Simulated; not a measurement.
# FBr6, a composed functional: a self-consistent calculation at fixed positions

Program: an electronic-structure code (development build), plane waves with its own PAW datasets. The cell is disordered. It was generated, and needn't be a real material.

## Input

Lengths are in Å, energies in eV and positions fractional. Keys for the starting density, mixing and convergence are left out.

```yaml
crystal:
  lattice:
    - [6.306908, 0.93942, -0.20683]
    - [0.935671, 5.37559, -0.616215]
    - [0.351767, -0.419621, 6.431304]
  atoms:
    - { symbol: F, position: [0.242656, 0.598837, 0.929487] }
    - { symbol: Br, position: [0.824336, 0.635911, 0.683681] }
    - { symbol: Br, position: [0.08562, 0.825443, 0.340799] }
    - { symbol: Br, position: [0.477398, 0.932116, 0.078838] }
    - { symbol: Br, position: [0.677452, 0.391848, 0.248914] }
    - { symbol: Br, position: [0.021275, 0.094218, 0.852186] }
    - { symbol: Br, position: [0.33281, 0.263382, 0.548311] }
kpoints:
  mp_grid: { grid: [3, 4, 3], shift: [0.5, 0.0, 0.5] }
magnetization:
  spin_polarized: false
scf:
  occupations: { method: gaussian, width: 0.0505 }
  lower_state_search: "off"
hamiltonian:
  pseudopotentials: { kind: paw }
  xc: { exchange: { rpbe: 0.14, slater: 0.86 }, correlation: pbe }
basis:
  ecutwfc: 420
```

## Result

- Free energy: -16819.7113 eV per cell, -2402.8159 eV per atom (its zero depends on the PAW datasets)
- Energy extrapolated to zero smearing: -16819.7028 eV per cell
- Valence electrons: 49
- k-points at the start of the run: 19
- Spin: not polarised

Electrons near each atom are the smooth valence density's integral over a sphere (radii in Å: F 0.96, Br 1.40). The spheres may overlap, only waves up to 11 Å⁻¹ are summed, and the values aren't ionic charges.

| Atom | Electrons |
|---|---|
| F 1 | 6.43 |
| Br 2 | 5.66 |
| Br 3 | 5.68 |
| Br 4 | 5.64 |
| Br 5 | 5.66 |
| Br 6 | 5.64 |
| Br 7 | 5.66 |

Long-wave Fourier components of the smooth valence density, as its integral over the cell times exp(-iG·r), in electrons:

| h k l | d, Å | Re | Im |
|---|---|---|---|
| 0 0 1 | 6.350 | 3.66 | 1.12 |
| 1 0 0 | 6.038 | 2.38 | -5.94 |
| 0 1 0 | 5.125 | -1.89 | 3.14 |
| 1 1 0 | 4.733 | 2.86 | 1.75 |
| 1 0 1 | 4.535 | 0.64 | 2.61 |
| 0 1 -1 | 4.391 | 1.46 | 6.32 |
| 1 0 -1 | 4.232 | -4.14 | -8.67 |
| 1 1 -1 | 4.015 | 5.48 | 3.89 |
| 0 1 1 | 3.679 | 0.65 | 1.72 |
| 1 1 1 | 3.607 | 3.60 | -6.31 |
| 1 -1 0 | 3.403 | -0.42 | -4.12 |
| 1 -1 1 | 3.218 | -12.1 | 14.3 |
| 0 0 2 | 3.175 | 0.50 | 3.47 |
| 2 1 0 | 3.070 | 13.4 | -1.69 |

This state isn't known to be the ground state.
